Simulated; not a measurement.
# O4S2Sc4, PBE: a self-consistent calculation at fixed positions

Program: an electronic-structure code (development build), plane waves with its own PAW datasets. The cell matches entry 1537470 of the Crystallography Open Database, at 1.040 times its volume per atom.

## Input

Lengths are in Å, energies in eV and positions fractional. Keys for the starting density, mixing and convergence are left out.

```yaml
crystal:
  lattice:
    - [1.782927, 3.088118, 0.0]
    - [-1.782927, 3.088118, 0.0]
    - [0.0, 0.0, 12.683525]
  atoms:
    - { symbol: O, position: [0.3333, 0.3334, 0.0661] }
    - { symbol: O, position: [0.6666, 0.6667, 0.5661] }
    - { symbol: O, position: [0.3333, 0.3334, 0.4339] }
    - { symbol: O, position: [0.6667, 0.6667, 0.9339] }
    - { symbol: S, position: [0.0, 0.0, 0.25] }
    - { symbol: S, position: [0.0, 0.0, 0.75] }
    - { symbol: Sc, position: [0.3333, 0.3334, 0.89298] }
    - { symbol: Sc, position: [0.6666, 0.6667, 0.39298] }
    - { symbol: Sc, position: [0.3333, 0.3334, 0.60702] }
    - { symbol: Sc, position: [0.6667, 0.6667, 0.10702] }
kpoints:
  mp_grid: { grid: [6, 6, 2], shift: [0.0, 0.0, 0.0] }
magnetization:
  spin_polarized: false
scf:
  occupations: { method: fermi_dirac, width: 0.0123 }
  lower_state_search: "off"
hamiltonian:
  pseudopotentials: { kind: paw }
  xc: pbe
total_charge: -1
basis:
  ecutwfc: 420
```

## Result

- Free energy: -12625.5092 eV per cell, -1262.5509 eV per atom (its zero depends on the PAW datasets)
- Energy extrapolated to zero smearing: -12625.5058 eV per cell
- Valence electrons: 81
- k-points at the start of the run: 26
- Spin: not polarised

Electrons near each atom are the smooth valence density's integral over a sphere (radii in Å: O 0.95, S 1.32, Sc 1.40). The spheres may overlap, only waves up to 11 Å⁻¹ are summed, and the values aren't ionic charges.

| Atom | Electrons |
|---|---|
| O 1 | 5.75 |
| O 2 | 5.75 |
| O 3 | 5.75 |
| O 4 | 5.75 |
| S 5 | 5.50 |
| S 6 | 5.50 |
| Sc 7 | 9.89 |
| Sc 8 | 9.89 |
| Sc 9 | 9.89 |
| Sc 10 | 9.89 |

Long-wave Fourier components of the smooth valence density, as its integral over the cell times exp(-iG·r), in electrons:

| h k l | d, Å | Re | Im |
|---|---|---|---|
| 0 0 2 | 6.342 | 13.6 | 0.00 |
| 0 0 4 | 3.171 | -19.6 | 0.00 |
| 0 1 0 | 3.088 | -16.6 | 0.01 |
| 1 0 0 | 3.088 | -16.6 | 0.00 |
| 1 1 0 | 3.088 | -16.6 | 0.00 |
| 0 1 1 | 3.001 | 7.27 | 0.00 |
| 0 1 -1 | 3.001 | -7.27 | 0.00 |
| 1 0 1 | 3.001 | 7.27 | 0.00 |
| 1 0 -1 | 3.001 | -7.26 | 0.00 |
| 1 1 1 | 3.001 | -7.27 | 0.00 |
| 1 1 -1 | 3.001 | 7.26 | 0.00 |
| 0 1 2 | 2.776 | -13.2 | 0.00 |
| 0 1 -2 | 2.776 | -13.2 | 0.00 |
| 1 0 2 | 2.776 | -13.2 | 0.00 |

This state isn't known to be the ground state.
